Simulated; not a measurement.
# Cs2Cl6Re, PBE: a self-consistent calculation at fixed positions

Program: an electronic-structure code (development build), plane waves with its own PAW datasets. The cell is strained, with displaced atoms. It was generated, and needn't be a real material.

## Input

Lengths are in Å, energies in eV and positions fractional. Keys for the starting density, mixing and convergence are left out.

```yaml
crystal:
  lattice:
    - [0.088971, 5.195937, 5.295372]
    - [5.203301, 0.010373, 5.37397]
    - [5.104253, 5.175487, 0.109422]
  atoms:
    - { symbol: Cs, position: [0.24535, 0.245413, 0.238392] }
    - { symbol: Cs, position: [0.758381, 0.747576, 0.756425] }
    - { symbol: Cl, position: [0.77021, 0.226141, 0.233852] }
    - { symbol: Cl, position: [0.231966, 0.779315, 0.224865] }
    - { symbol: Cl, position: [0.209708, 0.781071, 0.783019] }
    - { symbol: Cl, position: [0.761016, 0.224471, 0.776692] }
    - { symbol: Cl, position: [0.229885, 0.239913, 0.759484] }
    - { symbol: Cl, position: [0.77296, 0.762589, 0.230051] }
    - { symbol: Re, position: [0.003818, 0.003698, 0.990762] }
kpoints:
  mp_grid: { grid: [3, 3, 3], shift: [0.0, 0.0, 0.5] }
magnetization:
  spin_polarized: false
scf:
  occupations: { method: fermi_dirac }
  lower_state_search: "off"
hamiltonian:
  pseudopotentials: { kind: paw }
  xc: pbe
basis:
  ecutwfc: 420
```

## Result

- Free energy: -28697.7945 eV per cell, -3188.6438 eV per atom (its zero depends on the PAW datasets)
- Energy extrapolated to zero smearing: -28697.6105 eV per cell
- Valence electrons: 75
- k-points at the start of the run: 14
- Spin: not polarised

Electrons near each atom are the smooth valence density's integral over a sphere (radii in Å: Cs 1.40, Cl 1.28, Re 1.40). The spheres may overlap, only waves up to 11 Å⁻¹ are summed, and the values aren't ionic charges.

| Atom | Electrons |
|---|---|
| Cs 1 | 6.69 |
| Cs 2 | 6.69 |
| Cl 3 | 6.24 |
| Cl 4 | 6.24 |
| Cl 5 | 6.34 |
| Cl 6 | 6.25 |
| Cl 7 | 6.21 |
| Cl 8 | 6.21 |
| Re 9 | 13.61 |

Long-wave Fourier components of the smooth valence density, as the integral over the cell of the density times exp(-iG·r), in electrons:

| h k l | d, Å | Re | Im |
|---|---|---|---|
| 1 1 1 | 6.070 | 15.2 | 0.07 |
| 0 1 0 | 6.055 | 17.6 | -0.39 |
| 1 0 0 | 5.934 | 17.9 | -0.09 |
| 0 0 1 | 5.903 | 18.0 | 0.58 |
| 1 1 0 | 5.277 | 11.3 | 0.06 |
| 1 0 1 | 5.180 | 11.5 | 0.54 |
| 0 1 1 | 5.107 | 11.8 | 0.85 |
| 1 2 1 | 3.738 | 9.82 | 0.47 |
| 2 1 1 | 3.708 | 9.50 | 0.14 |
| 0 1 -1 | 3.686 | 9.72 | -0.06 |
| 1 -1 0 | 3.641 | 9.98 | -1.30 |
| 1 1 2 | 3.633 | 9.56 | 2.00 |
| 1 0 -1 | 3.605 | 9.71 | -1.39 |
| 2 2 1 | 3.204 | 8.16 | -0.26 |

This state isn't known to be the ground state.
